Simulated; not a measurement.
# Na2Fe2F6Cl, r2SCAN: a self-consistent calculation at fixed positions

Program: an electronic-structure code (development build), plane waves with its own PAW datasets. The cell is a crystal's, with a point defect. It was generated, and needn't be a real material.

## Input

Lengths are in Å, energies in eV and positions fractional. Keys for the starting density, mixing and convergence are left out.

```yaml
crystal:
  lattice:
    - [3.432297, 0.004505, 0.001049]
    - [1.70882, -5.618941, 0.006351]
    - [-0.002492, 0.008515, -8.205458]
  atoms:
    - { symbol: Na, position: [0.746957, 0.512061, 0.751389] }
    - { symbol: Na, position: [0.249063, 0.490745, 0.251117] }
    - { symbol: Fe, position: [0.999721, 0.006134, 0.998706] }
    - { symbol: Fe, position: [0.001338, 0.994946, 0.501878] }
    - { symbol: F, position: [0.084429, 0.837312, 0.754295] }
    - { symbol: F, position: [0.915898, 0.170632, 0.247356] }
    - { symbol: F, position: [0.626321, 0.745589, 0.05488] }
    - { symbol: F, position: [0.370498, 0.253616, 0.555828] }
    - { symbol: F, position: [0.37453, 0.256982, 0.943783] }
    - { symbol: F, position: [0.62172, 0.743596, 0.441281] }
    - { symbol: Cl, position: [0.553032, 0.86966, 0.256333] }
kpoints:
  mp_grid: { grid: [6, 3, 3], shift: [0.5, 0.0, 0.0] }
magnetization:
  spin_polarized: false
scf:
  occupations: { method: fermi_dirac }
  lower_state_search: "off"
hamiltonian:
  pseudopotentials: { kind: paw }
  xc: r2scan
total_charge: -1
basis:
  ecutwfc: 500
```

## Result

- Free energy: -17878.7278 eV per cell, -1625.3389 eV per atom (its zero depends on the PAW datasets)
- Energy extrapolated to zero smearing: -17878.5736 eV per cell
- Valence electrons: 100
- k-points at the start of the run: 27
- Spin: not polarised

Electrons near each atom are the smooth valence density's integral over a sphere (radii in Å: Na 1.40, Fe 1.40, F 0.96, Cl 1.28). The spheres may overlap, only waves up to 11 Å⁻¹ are summed, and the values aren't ionic charges.

| Atom | Electrons |
|---|---|
| Na 1 | 8.15 |
| Na 2 | 8.25 |
| Fe 3 | 15.07 |
| Fe 4 | 15.08 |
| F 5 | 6.70 |
| F 6 | 6.73 |
| F 7 | 6.80 |
| F 8 | 6.69 |
| F 9 | 6.69 |
| F 10 | 6.85 |
| Cl 11 | 7.02 |

Long-wave Fourier components of the smooth valence density, as its integral over the cell times exp(-iG·r), in electrons:

| h k l | d, Å | Re | Im |
|---|---|---|---|
| 0 0 1 | 8.205 | 0.13 | -6.15 |
| 0 1 0 | 5.621 | 22.3 | 3.88 |
| 0 1 -1 | 4.642 | -0.59 | 2.05 |
| 0 1 1 | 4.633 | 0.41 | -3.90 |
| 0 0 2 | 4.103 | 12.8 | 0.87 |
| 0 1 -2 | 3.317 | 29.4 | -3.03 |
| 0 1 2 | 3.311 | 27.8 | -3.30 |
| 1 0 0 | 3.285 | 14.0 | 0.82 |
| 1 1 0 | 3.280 | 13.9 | -2.22 |
| 1 0 1 | 3.050 | -0.87 | 3.78 |
| 1 0 -1 | 3.050 | 1.43 | -2.93 |
| 1 1 -1 | 3.047 | -0.34 | -3.85 |
| 1 1 1 | 3.045 | 0.91 | 2.89 |
| 0 2 0 | 2.811 | 8.01 | 2.94 |

This state isn't known to be the ground state.
